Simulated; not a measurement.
# O8Cd2Mo2, r2SCAN: a self-consistent calculation at fixed positions

Program: an electronic-structure code (development build), plane waves with its own PAW datasets. The cell matches entry 1542180 of the Crystallography Open Database, at 0.979 times its volume per atom.

## Input

Lengths are in Å, energies in eV and positions fractional. Keys for the starting density, mixing and convergence are left out.

```yaml
crystal:
  lattice:
    - [0.0, 5.133941, 0.0]
    - [5.133941, 0.0, 0.0]
    - [2.566971, 2.566971, -5.555977]
  atoms:
    - { symbol: O, position: [0.235, 0.345, 0.81] }
    - { symbol: O, position: [0.095, 0.205, 0.31] }
    - { symbol: O, position: [0.955, 0.845, 0.81] }
    - { symbol: O, position: [0.595, 0.485, 0.31] }
    - { symbol: O, position: [0.515, 0.905, 0.69] }
    - { symbol: O, position: [0.655, 0.045, 0.19] }
    - { symbol: O, position: [0.795, 0.405, 0.69] }
    - { symbol: O, position: [0.155, 0.765, 0.19] }
    - { symbol: Cd, position: [0.5, 0.5, 0.0] }
    - { symbol: Cd, position: [0.25, 0.75, 0.5] }
    - { symbol: Mo, position: [0.0, 0.0, 0.0] }
    - { symbol: Mo, position: [0.75, 0.25, 0.5] }
kpoints:
  mp_grid: { grid: [4, 4, 3], shift: [0.5, 0.5, 0.0] }
magnetization:
  spin_polarized: false
scf:
  occupations: { method: fermi_dirac, width: 0.0391 }
  lower_state_search: "off"
hamiltonian:
  pseudopotentials: { kind: paw }
  xc: r2scan
basis:
  ecutwfc: 500
```

## Result

- Free energy: -31022.1611 eV per cell, -2585.1801 eV per atom (its zero depends on the PAW datasets)
- Energy extrapolated to zero smearing: -31022.1611 eV per cell
- Valence electrons: 116
- k-points at the start of the run: 24
- Spin: not polarised

Electrons near each atom are the smooth valence density's integral over a sphere (radii in Å: O 0.95, Cd 1.40, Mo 1.40). The spheres may overlap, only waves up to 11 Å⁻¹ are summed, and the values aren't ionic charges.

| Atom | Electrons |
|---|---|
| O 1 | 5.75 |
| O 2 | 5.75 |
| O 3 | 5.75 |
| O 4 | 5.75 |
| O 5 | 5.75 |
| O 6 | 5.75 |
| O 7 | 5.75 |
| O 8 | 5.75 |
| Cd 9 | 18.60 |
| Cd 10 | 18.60 |
| Mo 11 | 13.91 |
| Mo 12 | 13.91 |

Long-wave Fourier components of the smooth valence density, as its integral over the cell times exp(-iG·r), in electrons:

| h k l | d, Å | Re | Im |
|---|---|---|---|
| 0 1 1 | 4.661 | -4.40 | -4.40 |
| 1 0 1 | 4.661 | -4.40 | 4.40 |
| 0 1 0 | 4.661 | -4.40 | 4.40 |
| 1 0 0 | 4.661 | -4.40 | -4.40 |
| 1 1 0 | 3.039 | 42.2 | 0.00 |
| 1 1 2 | 3.039 | 42.2 | 0.00 |
| 1 -1 1 | 3.039 | 42.2 | 0.00 |
| 1 -1 -1 | 3.039 | 42.2 | 0.00 |
| 0 1 2 | 3.004 | -1.64 | 1.64 |
| 0 1 -1 | 3.004 | -1.64 | -1.64 |
| 1 0 2 | 3.004 | -1.64 | -1.64 |
| 1 0 -1 | 3.004 | -1.64 | 1.64 |
| 0 0 2 | 2.778 | 14.6 | 0.00 |
| 0 2 1 | 2.567 | 17.7 | 0.00 |

This state isn't known to be the ground state.
